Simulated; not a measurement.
# La2Au2Ge2, a composed functional: a self-consistent calculation at fixed positions

Program: an electronic-structure code (development build), plane waves with its own PAW datasets. The cell matches entry 1510164 of the Crystallography Open Database, at 1.004 times its volume per atom.

## Input

Lengths are in Å, energies in eV and positions fractional. Keys for the starting density, mixing and convergence are left out.

```yaml
crystal:
  lattice:
    - [4.467855, 0.0, 0.0]
    - [-2.233928, 3.869281, 0.0]
    - [0.0, 0.0, 8.171209]
  atoms:
    - { symbol: La, position: [0.0, 0.0, 0.0096] }
    - { symbol: La, position: [0.0, 0.0, 0.5096] }
    - { symbol: Au, position: [0.3333, 0.6667, 0.25] }
    - { symbol: Au, position: [0.6666, 0.3333, 0.75] }
    - { symbol: Ge, position: [0.3333, 0.6667, 0.7773] }
    - { symbol: Ge, position: [0.6666, 0.3333, 0.2773] }
kpoints:
  mp_grid: { grid: [3, 3, 1], shift: [0, 0, 0] }
magnetization:
  spin_polarized: false
scf:
  occupations: { method: fermi_dirac }
hamiltonian:
  pseudopotentials: { kind: paw }
  xc:
    exchange: pbe
    correlation: pbe
    exx: [{ coeff: 0.184, omega: 0.588 }, { coeff: 0.107 }]
basis:
  ecutwfc: 420
```

## Result

The hybrid ran on the mesh above. Its free energy and density were then corrected to a 5×5×3 mesh, by adding the change that a PBE run showed between the two meshes.

- Free energy: -47402.8121 eV per cell, -7900.4687 eV per atom (its zero depends on the PAW datasets)
- Valence electrons: 88
- k-points at the start of the run: 4
- Spin: not polarised

Electrons near each atom are the smooth valence density's integral over a sphere (radii in Å: La 1.40, Au 1.40, Ge 1.40). The spheres may overlap, only waves up to 11 Å⁻¹ are summed, and the values aren't ionic charges.

| Atom | Electrons |
|---|---|
| La 1 | 8.15 |
| La 2 | 8.15 |
| Au 3 | 18.02 |
| Au 4 | 18.02 |
| Ge 5 | 13.10 |
| Ge 6 | 13.10 |

Long-wave Fourier components of the smooth valence density, as its integral over the cell times exp(-iG·r), in electrons:

| h k l | d, Å | Re | Im |
|---|---|---|---|
| 0 0 2 | 4.086 | -38.1 | 6.14 |
| 0 1 0 | 3.869 | -13.8 | 0.00 |
| 1 0 0 | 3.869 | -13.8 | -0.01 |
| 1 -1 0 | 3.869 | -13.8 | -0.01 |
| 0 1 1 | 3.497 | 4.90 | 3.18 |
| 0 1 -1 | 3.497 | -4.90 | 3.18 |
| 1 0 1 | 3.497 | -4.90 | -3.18 |
| 1 0 -1 | 3.497 | 4.90 | -3.18 |
| 1 -1 1 | 3.497 | 4.90 | 3.18 |
| 1 -1 -1 | 3.497 | -4.90 | 3.18 |
| 0 1 2 | 2.809 | 26.6 | -3.99 |
| 0 1 -2 | 2.809 | 26.6 | 3.99 |
| 1 0 2 | 2.809 | 26.7 | -3.99 |
| 1 0 -2 | 2.809 | 26.7 | 4.00 |

This state isn't known to be the ground state.
